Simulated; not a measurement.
# Au5Ba, HSE06: a self-consistent calculation at fixed positions

Program: an electronic-structure code (development build), plane waves with its own PAW datasets. The cell is strained, with displaced atoms. It was generated, and needn't be a real material.

## Input

Lengths are in Å, energies in eV and positions fractional. Keys for the starting density, mixing and convergence are left out.

```yaml
crystal:
  lattice:
    - [2.770646, 4.945268, -0.171721]
    - [-2.885614, 5.011644, -0.136857]
    - [-0.02783, -0.142213, 4.404091]
  atoms:
    - { symbol: Au, position: [0.331614, 0.356304, 0.007168] }
    - { symbol: Au, position: [0.675853, 0.675558, 0.971852] }
    - { symbol: Ba, position: [0.001944, 0.976725, 0.998978] }
    - { symbol: Au, position: [0.504042, 0.499275, 0.501128] }
    - { symbol: Au, position: [0.494806, 0.014437, 0.479415] }
    - { symbol: Au, position: [0.018013, 0.498135, 0.493716] }
kpoints:
  mp_grid: { grid: [3, 2, 3], shift: [0, 0, 0] }
magnetization:
  spin_polarized: false
scf:
  occupations: { method: fermi_dirac, width: 0.0415 }
hamiltonian:
  pseudopotentials: { kind: paw }
  xc: hse06
basis:
  ecutwfc: 420
```

## Result

The hybrid ran on the mesh above. Its free energy and density were then corrected to a 4×4×4 mesh, by adding the change that a PBE run showed between the two meshes.

- Free energy: -71717.4891 eV per cell, -11952.9148 eV per atom (its zero depends on the PAW datasets)
- Valence electrons: 105
- k-points at the start of the run: 10
- Spin: not polarised

Electrons near each atom are the smooth valence density's integral over a sphere (radii in Å: Au 1.40, Ba 1.40). The spheres may overlap, only waves up to 11 Å⁻¹ are summed, and the values aren't ionic charges.

| Atom | Electrons |
|---|---|
| Au 1 | 18.05 |
| Au 2 | 17.99 |
| Ba 3 | 7.39 |
| Au 4 | 18.00 |
| Au 5 | 17.96 |
| Au 6 | 18.02 |

Long-wave Fourier components of the smooth valence density, as its integral over the cell times exp(-iG·r), in electrons:

| h k l | d, Å | Re | Im |
|---|---|---|---|
| 1 1 0 | 4.970 | -24.8 | 4.95 |
| 0 1 0 | 4.966 | -26.4 | 0.97 |
| 1 0 0 | 4.865 | -24.2 | -1.60 |
| 0 0 1 | 4.397 | -9.31 | -0.42 |
| 1 1 -1 | 3.402 | 1.89 | -0.67 |
| 1 0 -1 | 3.334 | 7.55 | 1.24 |
| 0 1 -1 | 3.325 | 5.98 | 5.02 |
| 0 1 1 | 3.260 | 0.69 | 1.26 |
| 1 0 1 | 3.195 | 2.10 | 1.89 |
| 1 1 1 | 3.194 | 6.44 | 1.55 |
| 1 2 0 | 2.889 | 13.7 | -3.33 |
| 2 1 0 | 2.829 | 14.0 | -0.30 |
| 1 -1 0 | 2.827 | 14.0 | 0.92 |
| 2 2 0 | 2.485 | 21.1 | -0.43 |

This state isn't known to be the ground state.
